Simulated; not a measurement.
# CoW2B2, PBE: a self-consistent calculation at fixed positions

Program: an electronic-structure code (development build), plane waves with its own PAW datasets. The cell is strained, with displaced atoms. It was generated, and needn't be a real material.

## Input

Lengths are in Å, energies in eV and positions fractional. Keys for the starting density, mixing and convergence are left out.

```yaml
crystal:
  lattice:
    - [0.020496, 0.00943, 3.060982]
    - [3.523125, -2.236069, 1.54654]
    - [3.464233, 2.176548, -1.500896]
  atoms:
    - { symbol: Co, position: [0.995568, 0.999665, 0.995898] }
    - { symbol: W, position: [0.533435, 0.69328, 0.718142] }
    - { symbol: W, position: [0.484116, 0.305976, 0.262232] }
    - { symbol: B, position: [0.773544, 0.714801, 0.242438] }
    - { symbol: B, position: [0.131973, 0.310002, 0.681623] }
kpoints:
  mp_grid: { grid: [7, 5, 5], shift: [0.0, 0.5, 0.0] }
magnetization:
  spin_polarized: false
scf:
  occupations: { method: cold, width: 0.0865 }
  lower_state_search: "off"
hamiltonian:
  pseudopotentials: { kind: paw }
  xc: pbe
basis:
  ecutwfc: 420
```

## Result

- Free energy: -26208.5197 eV per cell, -5241.7039 eV per atom (its zero depends on the PAW datasets)
- Energy extrapolated to zero smearing: -26208.5197 eV per cell
- Valence electrons: 51
- k-points at the start of the run: 88
- Spin: not polarised

Electrons near each atom are the smooth valence density's integral over a sphere (radii in Å: Co 1.39, W 1.40, B 1.15). The spheres may overlap, only waves up to 11 Å⁻¹ are summed, and the values aren't ionic charges.

| Atom | Electrons |
|---|---|
| Co 1 | 18.28 |
| W 2 | 13.12 |
| W 3 | 13.11 |
| B 4 | 3.62 |
| B 5 | 3.55 |

Long-wave Fourier components of the smooth valence density, as its integral over the cell times exp(-iG·r), in electrons:

| h k l | d, Å | Re | Im |
|---|---|---|---|
| 0 1 0 | 3.766 | 6.50 | 0.11 |
| 0 0 1 | 3.707 | 10.8 | 0.04 |
| 0 1 1 | 3.493 | 1.80 | -0.04 |
| 1 1 0 | 2.817 | 12.4 | -0.37 |
| 1 0 -1 | 2.790 | 13.6 | -0.59 |
| 1 0 0 | 2.524 | 0.78 | 1.27 |
| 1 1 -1 | 2.509 | -0.06 | 1.39 |
| 0 1 -1 | 2.211 | 18.3 | -0.31 |
| 0 2 1 | 2.075 | 15.6 | 0.67 |
| 1 2 0 | 2.058 | 16.9 | -0.01 |
| 1 1 1 | 2.047 | 17.7 | 0.79 |
| 0 1 2 | 2.046 | 14.4 | 1.08 |
| 1 -1 -1 | 2.045 | 16.8 | -0.66 |
| 1 0 -2 | 2.018 | 16.5 | -1.47 |

This state isn't known to be the ground state.
